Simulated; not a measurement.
# Ru4Ho2, a composed functional: a self-consistent calculation at fixed positions

Program: an electronic-structure code (development build), plane waves with its own PAW datasets. The cell is a known structure type with other elements put in, at an estimated volume. It was generated, and needn't be a real material.

## Input

Lengths are in Å, energies in eV and positions fractional. Keys for the starting density, mixing and convergence are left out.

```yaml
crystal:
  lattice:
    - [0.0, 3.768165, 3.768165]
    - [3.768165, 0.0, 3.768165]
    - [3.768165, 3.768165, 0.0]
  atoms:
    - { symbol: Ru, position: [0.625, 0.625, 0.625] }
    - { symbol: Ru, position: [0.125, 0.625, 0.625] }
    - { symbol: Ru, position: [0.625, 0.625, 0.125] }
    - { symbol: Ru, position: [0.625, 0.125, 0.625] }
    - { symbol: Ho, position: [0.0, 0.0, 0.0] }
    - { symbol: Ho, position: [0.25, 0.25, 0.25] }
kpoints:
  mp_grid: { grid: [4, 4, 4], shift: [0.0, 0.0, 0.0] }
magnetization:
  spin_polarized: false
scf:
  occupations: { method: fermi_dirac }
  lower_state_search: "off"
hamiltonian:
  pseudopotentials: { kind: paw }
  xc: { exchange: { b88: 0.37, slater: 0.63 }, correlation: pbe }
basis:
  ecutwfc: 420
```

## Result

- Free energy: -45396.6398 eV per cell, -7566.1066 eV per atom (its zero depends on the PAW datasets)
- Energy extrapolated to zero smearing: -45395.9503 eV per cell
- Valence electrons: 106
- k-points at the start of the run: 8
- Spin: not polarised

Electrons near each atom are the smooth valence density's integral over a sphere (radii in Å: Ru 1.40, Ho 1.40). The spheres may overlap, only waves up to 11 Å⁻¹ are summed, and the values aren't ionic charges.

| Atom | Electrons |
|---|---|
| Ru 1 | 15.21 |
| Ru 2 | 15.21 |
| Ru 3 | 15.21 |
| Ru 4 | 15.21 |
| Ho 5 | 19.04 |
| Ho 6 | 19.04 |

Long-wave Fourier components of the smooth valence density, as the integral over the cell of the density times exp(-iG·r), in electrons:

| h k l | d, Å | Re | Im |
|---|---|---|---|
| 1 1 1 | 4.351 | -0.93 | -0.93 |
| 0 0 1 | 4.351 | -0.93 | 0.93 |
| 0 1 0 | 4.351 | -0.93 | 0.93 |
| 1 0 0 | 4.351 | -0.93 | 0.93 |
| 0 1 -1 | 2.664 | 24.7 | 0.00 |
| 1 0 -1 | 2.664 | 24.7 | 0.00 |
| 1 1 2 | 2.664 | 24.7 | 0.00 |
| 1 2 1 | 2.664 | 24.7 | 0.00 |
| 1 -1 0 | 2.664 | 24.7 | 0.00 |
| 2 1 1 | 2.664 | 24.7 | 0.00 |
| 0 2 1 | 2.272 | 20.6 | 20.6 |
| 1 2 2 | 2.272 | 20.6 | -20.6 |
| 2 0 1 | 2.272 | 20.6 | 20.6 |
| 2 1 2 | 2.272 | 20.6 | -20.6 |

This state isn't known to be the ground state. Spin polarisation was switched off, and a magnetic state may lie much lower.
